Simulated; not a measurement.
# YCoO2, a composed functional: a self-consistent calculation at fixed positions

Program: an electronic-structure code (development build), plane waves with its own PAW datasets. The cell is a known structure type with other elements put in, at an estimated volume. It was generated, and needn't be a real material.

## Input

Lengths are in Å, energies in eV and positions fractional. Keys for the starting density, mixing and convergence are left out.

```yaml
crystal:
  lattice:
    - [1.581296, 2.738883, 0.0]
    - [-1.581296, 2.738883, 0.0]
    - [0.0, -1.825922, 5.262227]
  atoms:
    - { symbol: "Y", position: [0.0, 0.0, 0.0] }
    - { symbol: Co, position: [0.5, 0.5, 0.5] }
    - { symbol: O, position: [0.2397, 0.2397, 0.7191] }
    - { symbol: O, position: [0.7603, 0.7603, 0.2809] }
kpoints:
  mp_grid: { grid: [7, 7, 4], shift: [0.0, 0.0, 0.0] }
magnetization:
  spin_polarized: false
scf:
  occupations: { method: fermi_dirac, width: 0.1013 }
  lower_state_search: "off"
hamiltonian:
  pseudopotentials: { kind: paw }
  xc:
    exchange: { pbe: { weight: 1.0, kappa: 0.535, mu: 0.1259 } }
    correlation: lyp
basis:
  ecutwfc: 420
```

## Result

- Free energy: -9995.0130 eV per cell, -2498.7533 eV per atom (its zero depends on the PAW datasets)
- Energy extrapolated to zero smearing: -9994.8979 eV per cell
- Valence electrons: 40
- k-points at the start of the run: 60
- Spin: not polarised

Electrons near each atom are the smooth valence density's integral over a sphere (radii in Å: Y 1.40, Co 1.39, O 0.95). The spheres may overlap, only waves up to 11 Å⁻¹ are summed, and the values aren't ionic charges.

| Atom | Electrons |
|---|---|
| Y 1 | 9.23 |
| Co 2 | 16.64 |
| O 3 | 5.67 |
| O 4 | 5.67 |

Long-wave Fourier components of the smooth valence density, as its integral over the cell times exp(-iG·r), in electrons:

| h k l | d, Å | Re | Im |
|---|---|---|---|
| 0 0 1 | 5.262 | -9.05 | 0.00 |
| 0 1 0 | 2.699 | -6.74 | 0.00 |
| 1 0 0 | 2.699 | -6.74 | 0.00 |
| 1 1 -1 | 2.699 | -6.74 | 0.00 |
| 0 0 2 | 2.631 | 8.68 | 0.00 |
| 0 1 -1 | 2.587 | 8.07 | 0.00 |
| 1 0 -1 | 2.587 | 8.07 | 0.00 |
| 1 1 0 | 2.587 | 8.07 | 0.00 |
| 0 1 1 | 2.250 | 20.9 | 0.00 |
| 1 0 1 | 2.250 | 20.9 | 0.00 |
| 1 1 -2 | 2.250 | 20.9 | 0.00 |
| 0 1 -2 | 2.069 | -4.94 | 0.00 |
| 1 0 -2 | 2.069 | -4.94 | 0.00 |
| 1 1 1 | 2.069 | -4.94 | 0.00 |

This state isn't known to be the ground state.
